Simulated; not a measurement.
# Se2ErRb, a composed functional: a self-consistent calculation at fixed positions

Program: an electronic-structure code (development build), plane waves with its own PAW datasets. The cell is a slab in vacuum. It was generated, and needn't be a real material.

## Input

Lengths are in Å, energies in eV and positions fractional. Keys for the starting density, mixing and convergence are left out.

```yaml
crystal:
  lattice:
    - [8.110501, 0.0, 0.0]
    - [-1.16824, -4.137037, 0.0]
    - [0.0, 0.0, 20.03032003]
  atoms:
    - { symbol: Se, position: [0.654804, 0.389516, 0.45811507], spin: 0.0 }
    - { symbol: Se, position: [0.253093, 0.146351, 0.57564333], spin: 0.0 }
    - { symbol: Er, position: [0.511743, 0.829979, 0.51235014], spin: 3.0 }
    - { symbol: Rb, position: [0.006152, 0.039366, 0.42435668], spin: 0.0 }
kpoints:
  mp_grid: { grid: [3, 4, 1], shift: [0.5, 0.0, 0.0] }
magnetization:
  spin_polarized: true
scf:
  occupations: { method: fermi_dirac, width: 0.0169 }
hamiltonian:
  pseudopotentials: { kind: paw }
  xc:
    exchange: { pbe: { weight: 1.0, kappa: 0.898, mu: 0.153 } }
    correlation: lyp
efield:
  axis: 3
  dipole_correction: true
basis:
  ecutwfc: 420
```

## Result

- Free energy: -26092.8552 eV per cell, -6523.2138 eV per atom (its zero depends on the PAW datasets)
- Energy extrapolated to zero smearing: -26092.8496 eV per cell
- Valence electrons: 63
- k-points at the start of the run: 7
- Spin: collinear
- Total spin moment of the cell: about 2.5 μB

Electrons near each atom are the smooth valence density's integral over a sphere (radii in Å: Se 1.40, Er 1.40, Rb 1.40). The spheres may overlap, only waves up to 11 Å⁻¹ are summed, and the values aren't ionic charges. The spin moments are the program's own, from other spheres that don't overlap.

| Atom | Electrons | Spin moment, μB |
|---|---|---|
| Se 1 | 15.13 | 0.01 |
| Se 2 | 14.76 | -0.07 |
| Er 3 | 19.87 | 2.52 |
| Rb 4 | 7.42 | 0.00 |

Long-wave Fourier components of the smooth valence density, as the integral over the cell of the density times exp(-iG·r), in electrons:

| h k l | d, Å | Re | Im |
|---|---|---|---|
| 0 0 1 | 20.030 | -58.9 | 0.93 |
| 0 0 2 | 10.015 | 47.8 | -1.45 |
| 1 0 0 | 7.805 | -21.3 | -1.43 |
| 1 0 1 | 7.273 | 31.6 | -2.59 |
| 1 0 -1 | 7.273 | 11.5 | 2.91 |
| 0 0 3 | 6.677 | -32.8 | 1.27 |
| 1 0 2 | 6.156 | -39.8 | 7.81 |
| 1 0 -2 | 6.156 | -4.35 | -1.49 |
| 1 0 3 | 5.074 | 43.9 | -12.5 |
| 1 0 -3 | 5.074 | 0.78 | -2.06 |
| 0 0 4 | 5.008 | 17.8 | -0.38 |
| 1 0 4 | 4.215 | -43.1 | 15.3 |
| 1 0 -4 | 4.215 | -0.54 | 6.21 |
| 1 -1 0 | 4.152 | 7.47 | -4.62 |

This state isn't known to be the ground state. An open f shell has many self-consistent states, and a run often ends in a higher one.
